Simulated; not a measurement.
# Ba2MnBrO2, PBE0: a self-consistent calculation at fixed positions

Program: an electronic-structure code (development build), plane waves with its own PAW datasets. The cell is a known structure type with other elements put in, at an estimated volume. It was generated, and needn't be a real material.

## Input

Lengths are in Å, energies in eV and positions fractional. Keys for the starting density, mixing and convergence are left out.

```yaml
crystal:
  lattice:
    - [4.287537, 0.0, 0.0]
    - [-2.143768, 3.713121, 0.0]
    - [-2.143768, 1.237707, 9.820633]
  atoms:
    - { symbol: Ba, position: [0.7475, 0.2525, 0.2425] }
    - { symbol: Ba, position: [0.2525, 0.7475, 0.7575] }
    - { symbol: Mn, position: [0.5, 0.5, 0.5], spin: 4.5 }
    - { symbol: Br, position: [0.0, 0.0, 0.0] }
    - { symbol: O, position: [0.439, 0.561, 0.317] }
    - { symbol: O, position: [0.561, 0.439, 0.683] }
kpoints:
  mp_grid: { grid: [5, 5, 2], shift: [0, 0, 0] }
magnetization:
  spin_polarized: true
scf:
  occupations: { method: cold, width: 0.1527 }
hamiltonian:
  pseudopotentials: { kind: paw }
  xc: pbe0
basis:
  ecutwfc: 420
```

## Result

- Free energy: -19732.6497 eV per cell, -3288.7749 eV per atom (its zero depends on the PAW datasets)
- Energy extrapolated to zero smearing: -19732.6497 eV per cell
- Valence electrons: 54
- k-points at the start of the run: 18
- Spin: collinear
- Total spin moment of the cell: about 4.0 μB

Electrons near each atom are the smooth valence density's integral over a sphere (radii in Å: Ba 1.40, Mn 1.40, Br 1.40, O 0.95). The spheres may overlap, only waves up to 11 Å⁻¹ are summed, and the values aren't ionic charges. The spin moments are the program's own, from other spheres that don't overlap.

| Atom | Electrons | Spin moment, μB |
|---|---|---|
| Ba 1 | 7.39 | 0.00 |
| Ba 2 | 7.39 | 0.00 |
| Mn 3 | 14.95 | 3.29 |
| Br 4 | 6.15 | 0.00 |
| O 5 | 5.75 | 0.03 |
| O 6 | 5.75 | 0.03 |

Long-wave Fourier components of the smooth valence density, as its integral over the cell times exp(-iG·r), in electrons:

| h k l | d, Å | Re | Im |
|---|---|---|---|
| 0 0 1 | 9.821 | -11.9 | 0.00 |
| 0 0 2 | 4.910 | -2.18 | 0.00 |
| 0 1 0 | 3.684 | -17.2 | 0.00 |
| 1 -1 -1 | 3.684 | -17.2 | 0.00 |
| 1 0 0 | 3.684 | -17.2 | 0.00 |
| 0 1 1 | 3.600 | 13.3 | 0.00 |
| 1 0 -1 | 3.600 | 13.3 | 0.00 |
| 1 -1 0 | 3.600 | 13.3 | 0.00 |
| 0 1 -1 | 3.316 | 22.8 | 0.00 |
| 1 -1 -2 | 3.316 | 22.8 | 0.00 |
| 1 0 1 | 3.316 | 22.8 | 0.00 |
| 0 0 3 | 3.273 | 0.59 | 0.00 |
| 0 1 2 | 3.141 | -4.74 | 0.00 |
| 1 0 -2 | 3.141 | -4.74 | 0.00 |

This state isn't known to be the ground state.
